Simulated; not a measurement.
# Pd2O4, PBE +U: a self-consistent calculation at fixed positions

Program: an electronic-structure code (development build), plane waves with its own PAW datasets. The cell is a known structure type with other elements put in, at an estimated volume. It was generated, and needn't be a real material.

## Input

Lengths are in Å, energies in eV and positions fractional. Keys for the starting density, mixing and convergence are left out.

```yaml
crystal:
  lattice:
    - [4.539066, 0.0, 0.0]
    - [0.0, 4.486659, 0.0]
    - [0.0, 0.0, 3.129644]
  atoms:
    - { symbol: Pd, position: [0.0, 0.0, 0.0], spin: 1, spin_axis: [0.55692, 0.75105, 0.35462] }
    - { symbol: Pd, position: [0.5, 0.5, 0.5], spin: 1, spin_axis: [0.66197, 0.54315, -0.51651] }
    - { symbol: O, position: [0.3101, 0.3005, 0.0] }
    - { symbol: O, position: [0.6899, 0.6995, 0.0] }
    - { symbol: O, position: [0.8101, 0.1995, 0.5] }
    - { symbol: O, position: [0.1899, 0.8005, 0.5] }
kpoints:
  mp_grid: { grid: [4, 4, 6], shift: [0.0, 0.5, 0.5] }
magnetization:
  noncollinear: true
  spin_orbit: false
scf:
  occupations: { method: fermi_dirac }
hamiltonian:
  pseudopotentials: { kind: paw }
  xc: pbe
  hubbard:
    projectors: all-electron-ortho-atomic
    sites: [{ species: Pd, l: d, u_eff: 1.05 }]
basis:
  ecutwfc: 420
```

## Result

- Free energy: -16206.0862 eV per cell, -2701.0144 eV per atom (its zero depends on the PAW datasets)
- Energy extrapolated to zero smearing: -16206.0179 eV per cell
- Valence electrons: 60
- k-points at the start of the run: 48
- Spin: spinor wavefunctions, with every site's spin moment under 0.01 μB

Electrons near each atom are the smooth valence density's integral over a sphere (radii in Å: Pd 1.40, O 0.95). The spheres may overlap, only waves up to 11 Å⁻¹ are summed, and the values aren't ionic charges.

| Atom | Electrons |
|---|---|
| Pd 1 | 17.97 |
| Pd 2 | 17.97 |
| O 3 | 5.65 |
| O 4 | 5.65 |
| O 5 | 5.65 |
| O 6 | 5.65 |

Eigenvalues of the Hubbard occupation matrices (spin and orbital together):

- Pd 1 4d: 0.59 0.59 0.61 0.61 0.95 0.95 0.96 0.96 0.97 0.97
- Pd 2 4d: 0.59 0.59 0.61 0.61 0.95 0.95 0.96 0.96 0.97 0.97

Long-wave Fourier components of the smooth valence density, as the integral over the cell of the density times exp(-iG·r), in electrons:

| h k l | d, Å | Re | Im |
|---|---|---|---|
| 1 1 0 | 3.191 | 25.8 | 0.00 |
| 1 -1 0 | 3.191 | 25.8 | 0.00 |
| 1 0 1 | 2.577 | 14.2 | 0.00 |
| 1 0 -1 | 2.577 | 14.2 | 0.00 |
| 0 1 1 | 2.567 | 15.1 | 0.00 |
| 0 1 -1 | 2.567 | 15.1 | 0.00 |
| 2 0 0 | 2.269 | 7.48 | 0.00 |
| 0 2 0 | 2.243 | 6.28 | 0.00 |
| 1 1 1 | 2.234 | -12.1 | 0.00 |
| 1 1 -1 | 2.234 | -12.1 | 0.00 |
| 1 -1 1 | 2.234 | 12.1 | 0.00 |
| 1 -1 -1 | 2.234 | 12.1 | 0.00 |
| 2 1 0 | 2.025 | 7.93 | 0.00 |
| 2 -1 0 | 2.025 | -7.93 | 0.00 |

This state isn't known to be the ground state.
